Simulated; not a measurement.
# Sr2Cu3S2O2, PBE: a self-consistent calculation at fixed positions

Program: an electronic-structure code (development build), plane waves with its own PAW datasets. The cell matches entry 1521705 of the Crystallography Open Database, at 1.023 times its volume per atom.

## Input

Lengths are in Å, energies in eV and positions fractional. Keys for the starting density, mixing and convergence are left out.

```yaml
crystal:
  lattice:
    - [0.0, 3.95112, 0.0]
    - [3.95112, 0.0, 0.0]
    - [1.97556, 1.97556, -9.181061]
  atoms:
    - { symbol: Sr, position: [0.5921, 0.5921, 0.8158] }
    - { symbol: Sr, position: [0.4079, 0.4079, 0.1842] }
    - { symbol: Cu, position: [0.0, 0.0, 0.0] }
    - { symbol: S, position: [0.171, 0.171, 0.658] }
    - { symbol: S, position: [0.829, 0.829, 0.342] }
    - { symbol: Cu, position: [0.25, 0.75, 0.5] }
    - { symbol: Cu, position: [0.75, 0.25, 0.5] }
    - { symbol: O, position: [0.0, 0.5, 0.0] }
    - { symbol: O, position: [0.5, 0.0, 0.0] }
kpoints:
  mp_grid: { grid: [5, 5, 2], shift: [0.5, 0.5, 0.5] }
magnetization:
  spin_polarized: false
scf:
  occupations: { method: fermi_dirac }
  lower_state_search: "off"
hamiltonian:
  pseudopotentials: { kind: paw }
  xc: pbe
basis:
  ecutwfc: 420
```

## Result

- Free energy: -29909.9361 eV per cell, -3323.3262 eV per atom (its zero depends on the PAW datasets)
- Energy extrapolated to zero smearing: -29909.8987 eV per cell
- Valence electrons: 101
- k-points at the start of the run: 15
- Spin: not polarised

Electrons near each atom are the smooth valence density's integral over a sphere (radii in Å: Sr 1.40, Cu 1.40, S 1.32, O 0.95). The spheres may overlap, only waves up to 11 Å⁻¹ are summed, and the values aren't ionic charges.

| Atom | Electrons |
|---|---|
| Sr 1 | 8.11 |
| Sr 2 | 8.11 |
| Cu 3 | 18.97 |
| S 4 | 5.41 |
| S 5 | 5.41 |
| Cu 6 | 18.51 |
| Cu 7 | 18.51 |
| O 8 | 5.67 |
| O 9 | 5.67 |

Long-wave Fourier components of the smooth valence density, as its integral over the cell times exp(-iG·r), in electrons:

| h k l | d, Å | Re | Im |
|---|---|---|---|
| 0 0 1 | 9.181 | -5.45 | 0.00 |
| 0 0 2 | 4.590 | 48.4 | 0.00 |
| 0 1 0 | 3.863 | 9.39 | 0.00 |
| 0 1 1 | 3.863 | 9.39 | 0.00 |
| 1 0 0 | 3.863 | 9.39 | 0.00 |
| 1 0 1 | 3.863 | 9.39 | 0.00 |
| 0 1 2 | 3.320 | 10.6 | 0.00 |
| 0 1 -1 | 3.320 | 10.6 | 0.00 |
| 1 0 2 | 3.320 | 10.6 | 0.00 |
| 1 0 -1 | 3.320 | 10.6 | 0.00 |
| 0 0 3 | 3.060 | -9.24 | 0.00 |
| 1 1 1 | 2.794 | -9.66 | 0.00 |
| 1 -1 0 | 2.794 | -9.66 | 0.00 |
| 0 1 3 | 2.690 | 24.1 | 0.00 |

This state isn't known to be the ground state.
